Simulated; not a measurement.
# Ge4Rh4Lu4, r2SCAN: a self-consistent calculation at fixed positions

Program: an electronic-structure code (development build), plane waves with its own PAW datasets. The cell is strained, with displaced atoms. It was generated, and needn't be a real material.

## Input

Lengths are in Å, energies in eV and positions fractional. Keys for the starting density, mixing and convergence are left out.

```yaml
crystal:
  lattice:
    - [6.774545, 0.029647, -0.000929]
    - [0.018556, 4.260538, 0.008169]
    - [-0.001033, 0.014519, 7.536564]
  atoms:
    - { symbol: Ge, position: [0.803648, 0.217474, 0.618876] }
    - { symbol: Ge, position: [0.750901, 0.821516, 0.103338] }
    - { symbol: Ge, position: [0.260429, 0.283651, 0.914534] }
    - { symbol: Ge, position: [0.186448, 0.834269, 0.427309] }
    - { symbol: Rh, position: [0.148341, 0.318054, 0.567585] }
    - { symbol: Rh, position: [0.378949, 0.777531, 0.077948] }
    - { symbol: Rh, position: [0.690844, 0.212314, 0.921917] }
    - { symbol: Rh, position: [0.830102, 0.686915, 0.449442] }
    - { symbol: Lu, position: [0.521484, 0.215191, 0.275875] }
    - { symbol: Lu, position: [0.963728, 0.799186, 0.804553] }
    - { symbol: Lu, position: [0.035556, 0.246547, 0.186761] }
    - { symbol: Lu, position: [0.489392, 0.770941, 0.732084] }
kpoints:
  mp_grid: { grid: [3, 4, 3], shift: [0.5, 0.0, 0.5] }
magnetization:
  spin_polarized: false
scf:
  occupations: { method: cold, width: 0.0407 }
  lower_state_search: "off"
hamiltonian:
  pseudopotentials: { kind: paw }
  xc: r2scan
basis:
  ecutwfc: 500
```

## Result

- Free energy: -101855.9334 eV per cell, -8487.9945 eV per atom (its zero depends on the PAW datasets)
- Energy extrapolated to zero smearing: -101855.9331 eV per cell
- Valence electrons: 224
- k-points at the start of the run: 19
- Spin: not polarised

Electrons near each atom are the smooth valence density's integral over a sphere (radii in Å: Ge 1.40, Rh 1.40, Lu 1.40). The spheres may overlap, only waves up to 11 Å⁻¹ are summed, and the values aren't ionic charges.

| Atom | Electrons |
|---|---|
| Ge 1 | 13.56 |
| Ge 2 | 13.62 |
| Ge 3 | 13.25 |
| Ge 4 | 13.35 |
| Rh 5 | 16.52 |
| Rh 6 | 16.50 |
| Rh 7 | 16.69 |
| Rh 8 | 16.45 |
| Lu 9 | 23.00 |
| Lu 10 | 23.16 |
| Lu 11 | 23.04 |
| Lu 12 | 22.93 |

Long-wave Fourier components of the smooth valence density, as the integral over the cell of the density times exp(-iG·r), in electrons:

| h k l | d, Å | Re | Im |
|---|---|---|---|
| 0 0 1 | 7.537 | 9.26 | 4.10 |
| 1 0 0 | 6.774 | 7.49 | 6.86 |
| 1 0 -1 | 5.039 | -8.79 | -2.15 |
| 1 0 1 | 5.037 | -21.1 | 6.10 |
| 0 1 0 | 4.260 | 19.1 | -2.50 |
| 0 0 2 | 3.768 | -17.4 | -4.84 |
| 0 1 1 | 3.715 | -19.4 | -4.44 |
| 0 1 -1 | 3.703 | 40.0 | -1.12 |
| 1 1 0 | 3.621 | -11.2 | 0.65 |
| 1 -1 0 | 3.592 | 0.23 | 12.9 |
| 2 0 0 | 3.387 | 15.1 | 0.74 |
| 1 0 -2 | 3.293 | 12.3 | -2.67 |
| 1 0 2 | 3.293 | 13.8 | -7.45 |
| 1 1 1 | 3.268 | 0.02 | 13.2 |

This state isn't known to be the ground state.
